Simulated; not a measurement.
# Cs2Cl6Tl2, a composed functional: a self-consistent calculation at fixed positions

Program: an electronic-structure code (development build), plane waves with its own PAW datasets. The cell is a known structure type with other elements put in, at an estimated volume, with no exact symmetry. It was generated, and needn't be a real material.

## Input

Lengths are in Å, energies in eV and positions fractional. Keys for the starting density, mixing and convergence are left out.

```yaml
crystal:
  lattice:
    - [7.69018231, 0.14470187, -0.09437004]
    - [-3.71977622, 6.61305965, 0.02318001]
    - [-0.08074458, -0.02371666, 6.77710689]
  atoms:
    - { symbol: Cs, position: [0.649818, 0.290757, 0.243096] }
    - { symbol: Cs, position: [0.30937, 0.657478, 0.754274] }
    - { symbol: Cl, position: [0.163062, 0.831122, 0.262269] }
    - { symbol: Cl, position: [0.321784, 0.171274, 0.744136] }
    - { symbol: Cl, position: [0.148332, 0.331549, 0.25289] }
    - { symbol: Cl, position: [0.841796, 0.155584, 0.745351] }
    - { symbol: Cl, position: [0.673385, 0.833436, 0.228217] }
    - { symbol: Cl, position: [0.855333, 0.653517, 0.759385] }
    - { symbol: Tl, position: [0.010294, 0.996378, 0.000585] }
    - { symbol: Tl, position: [0.997249, 0.002046, 0.478954] }
kpoints:
  mp_grid: { grid: [3, 3, 3], shift: [0.5, 0.0, 0.5] }
magnetization:
  spin_polarized: false
scf:
  occupations: { method: gaussian, width: 0.0119 }
  lower_state_search: "off"
hamiltonian:
  pseudopotentials: { kind: paw }
  xc: { exchange: { rpbe: 0.31, b88: 0.69 }, correlation: lyp }
basis:
  ecutwfc: 420
```

## Result

- Free energy: -40816.4545 eV per cell, -4081.6455 eV per atom (its zero depends on the PAW datasets)
- Energy extrapolated to zero smearing: -40816.4543 eV per cell
- Valence electrons: 86
- k-points at the start of the run: 14
- Spin: not polarised

Electrons near each atom are the smooth valence density's integral over a sphere (radii in Å: Cs 1.40, Cl 1.28, Tl 1.40). The spheres may overlap, only waves up to 11 Å⁻¹ are summed, and the values aren't ionic charges.

| Atom | Electrons |
|---|---|
| Cs 1 | 6.66 |
| Cs 2 | 6.66 |
| Cl 3 | 6.19 |
| Cl 4 | 6.17 |
| Cl 5 | 6.18 |
| Cl 6 | 6.18 |
| Cl 7 | 6.18 |
| Cl 8 | 6.15 |
| Tl 9 | 11.22 |
| Tl 10 | 11.23 |

Long-wave Fourier components of the smooth valence density, as its integral over the cell times exp(-iG·r), in electrons:

| h k l | d, Å | Re | Im |
|---|---|---|---|
| 0 0 1 | 6.776 | 0.80 | -1.36 |
| 1 0 0 | 6.772 | 24.2 | -1.61 |
| 0 1 0 | 6.682 | 22.6 | -0.90 |
| 1 -1 0 | 6.556 | 19.6 | -0.11 |
| 1 0 -1 | 4.849 | -2.10 | 0.35 |
| 0 1 -1 | 4.773 | 0.32 | 4.29 |
| 1 -1 -1 | 4.753 | -0.24 | 0.17 |
| 0 1 1 | 4.742 | -0.73 | -1.96 |
| 1 0 1 | 4.732 | 0.92 | 0.96 |
| 1 -1 1 | 4.671 | 1.12 | -1.35 |
| 1 1 0 | 3.918 | 16.5 | 2.19 |
| 2 -1 0 | 3.842 | 16.1 | -0.46 |
| 1 -2 0 | 3.793 | 16.2 | 0.04 |
| 1 1 -1 | 3.418 | -0.98 | 0.68 |

This state isn't known to be the ground state.
